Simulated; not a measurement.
# Sb2Li6, a composed functional: a self-consistent calculation at fixed positions

Program: an electronic-structure code (development build), plane waves with its own PAW datasets. The cell is a known structure type with other elements put in, then strained and with its atoms displaced. It was generated, and needn't be a real material.

## Input

Lengths are in Å, energies in eV and positions fractional. Keys for the starting density, mixing and convergence are left out.

```yaml
crystal:
  lattice:
    - [5.029016, -0.007657, -0.01205]
    - [-0.007657, 4.998144, 0.001331]
    - [-0.01205, 0.001331, 4.994797]
  atoms:
    - { symbol: Sb, position: [0.001265, 0.00883, 0.99425] }
    - { symbol: Sb, position: [0.506151, 0.513926, 0.49399] }
    - { symbol: Li, position: [0.013199, 0.497293, 0.241846] }
    - { symbol: Li, position: [0.002171, 0.500783, 0.745041] }
    - { symbol: Li, position: [0.268201, 0.011447, 0.504371] }
    - { symbol: Li, position: [0.743241, 0.014465, 0.498762] }
    - { symbol: Li, position: [0.50308, 0.748717, 0.002249] }
    - { symbol: Li, position: [0.492652, 0.253, 0.008424] }
kpoints:
  mp_grid: { grid: [4, 4, 4], shift: [0.0, 0.5, 0.5] }
magnetization:
  spin_polarized: false
scf:
  occupations: { method: fermi_dirac, width: 0.0111 }
  lower_state_search: "off"
hamiltonian:
  pseudopotentials: { kind: paw }
  xc: { exchange: rpw86, correlation: pbe }
basis:
  ecutwfc: 420
```

## Result

- Free energy: -14310.7567 eV per cell, -1788.8446 eV per atom (its zero depends on the PAW datasets)
- Energy extrapolated to zero smearing: -14310.7567 eV per cell
- Valence electrons: 48
- k-points at the start of the run: 32
- Spin: not polarised

Electrons near each atom are the smooth valence density's integral over a sphere (radii in Å: Sb 1.40, Li 1.40). The spheres may overlap, only waves up to 11 Å⁻¹ are summed, and the values aren't ionic charges.

| Atom | Electrons |
|---|---|
| Sb 1 | 13.32 |
| Sb 2 | 13.34 |
| Li 3 | 2.83 |
| Li 4 | 2.82 |
| Li 5 | 2.83 |
| Li 6 | 2.84 |
| Li 7 | 2.83 |
| Li 8 | 2.83 |

Long-wave Fourier components of the smooth valence density, as its integral over the cell times exp(-iG·r), in electrons:

| h k l | d, Å | Re | Im |
|---|---|---|---|
| 1 0 0 | 5.029 | -0.37 | 0.09 |
| 0 1 0 | 4.998 | -0.05 | -0.03 |
| 0 0 1 | 4.995 | 0.04 | -0.13 |
| 1 0 -1 | 3.552 | 16.7 | -1.46 |
| 1 -1 0 | 3.550 | 16.2 | 1.20 |
| 1 1 0 | 3.540 | 15.8 | -1.73 |
| 1 0 1 | 3.535 | 16.6 | 0.35 |
| 0 1 1 | 3.534 | 16.1 | -0.33 |
| 0 1 -1 | 3.532 | 16.2 | -1.92 |
| 1 -1 -1 | 2.899 | 0.29 | 0.05 |
| 1 1 -1 | 2.892 | -0.02 | 0.54 |
| 1 -1 1 | 2.889 | 0.61 | -0.02 |
| 1 1 1 | 2.884 | 0.39 | 0.48 |
| 2 0 0 | 2.514 | 18.3 | -0.69 |

This state isn't known to be the ground state.
